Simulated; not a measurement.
# Pd2Nd2Bi4I, LDA: a self-consistent calculation at fixed positions

Program: an electronic-structure code (development build), plane waves with its own PAW datasets. The cell is a crystal's, with a point defect. It was generated, and needn't be a real material.

## Input

Lengths are in Å, energies in eV and positions fractional. Keys for the starting density, mixing and convergence are left out.

```yaml
crystal:
  lattice:
    - [4.832349, -0.023471, -0.043821]
    - [2.444487, -5.888418, -0.034594]
    - [0.079646, -0.01911, -8.651204]
  atoms:
    - { symbol: Pd, position: [0.253567, 0.439262, 0.776581] }
    - { symbol: Pd, position: [0.725384, 0.540334, 0.236793] }
    - { symbol: Nd, position: [0.607526, 0.841967, 0.765486] }
    - { symbol: Nd, position: [0.455639, 0.128085, 0.217986] }
    - { symbol: Bi, position: [0.164304, 0.703105, 0.444902] }
    - { symbol: Bi, position: [0.843554, 0.301112, 0.924596] }
    - { symbol: Bi, position: [0.898234, 0.225223, 0.532942] }
    - { symbol: Bi, position: [0.163877, 0.743129, 0.062933] }
    - { symbol: I, position: [0.357974, 0.263531, 0.544617] }
kpoints:
  mp_grid: { grid: [4, 3, 2], shift: [0.0, 0.0, 0.0] }
magnetization:
  spin_polarized: false
scf:
  occupations: { method: fermi_dirac }
  lower_state_search: "off"
hamiltonian:
  pseudopotentials: { kind: paw }
  xc: lda
basis:
  ecutwfc: 420
```

## Result

- Free energy: -83669.9650 eV per cell, -9296.6628 eV per atom (its zero depends on the PAW datasets)
- Energy extrapolated to zero smearing: -83669.2379 eV per cell
- Valence electrons: 141
- k-points at the start of the run: 14
- Spin: not polarised

Electrons near each atom are the smooth valence density's integral over a sphere (radii in Å: Pd 1.40, Nd 1.40, Bi 1.40, I 1.40). The spheres may overlap, only waves up to 11 Å⁻¹ are summed, and the values aren't ionic charges.

| Atom | Electrons |
|---|---|
| Pd 1 | 17.59 |
| Pd 2 | 17.12 |
| Nd 3 | 11.48 |
| Nd 4 | 11.50 |
| Bi 5 | 12.90 |
| Bi 6 | 12.89 |
| Bi 7 | 13.35 |
| Bi 8 | 12.84 |
| I 9 | 15.97 |

Long-wave Fourier components of the smooth valence density, as its integral over the cell times exp(-iG·r), in electrons:

| h k l | d, Å | Re | Im |
|---|---|---|---|
| 0 0 1 | 8.650 | -8.56 | 3.47 |
| 0 1 0 | 5.876 | -24.0 | -14.8 |
| 0 1 1 | 4.870 | 10.2 | 12.4 |
| 0 1 -1 | 4.851 | -15.8 | 14.2 |
| 1 1 0 | 4.484 | -2.23 | 7.75 |
| 1 0 0 | 4.454 | -1.22 | -10.0 |
| 0 0 2 | 4.325 | -2.97 | -2.65 |
| 1 1 1 | 4.011 | -7.12 | -16.7 |
| 1 0 1 | 3.984 | 12.9 | 11.4 |
| 1 1 -1 | 3.951 | 17.5 | -0.59 |
| 1 0 -1 | 3.935 | -9.14 | 8.15 |
| 0 1 2 | 3.490 | 8.30 | -16.5 |
| 0 1 -2 | 3.476 | 14.1 | -2.51 |
| 1 1 2 | 3.142 | 30.5 | 9.25 |

This state isn't known to be the ground state.
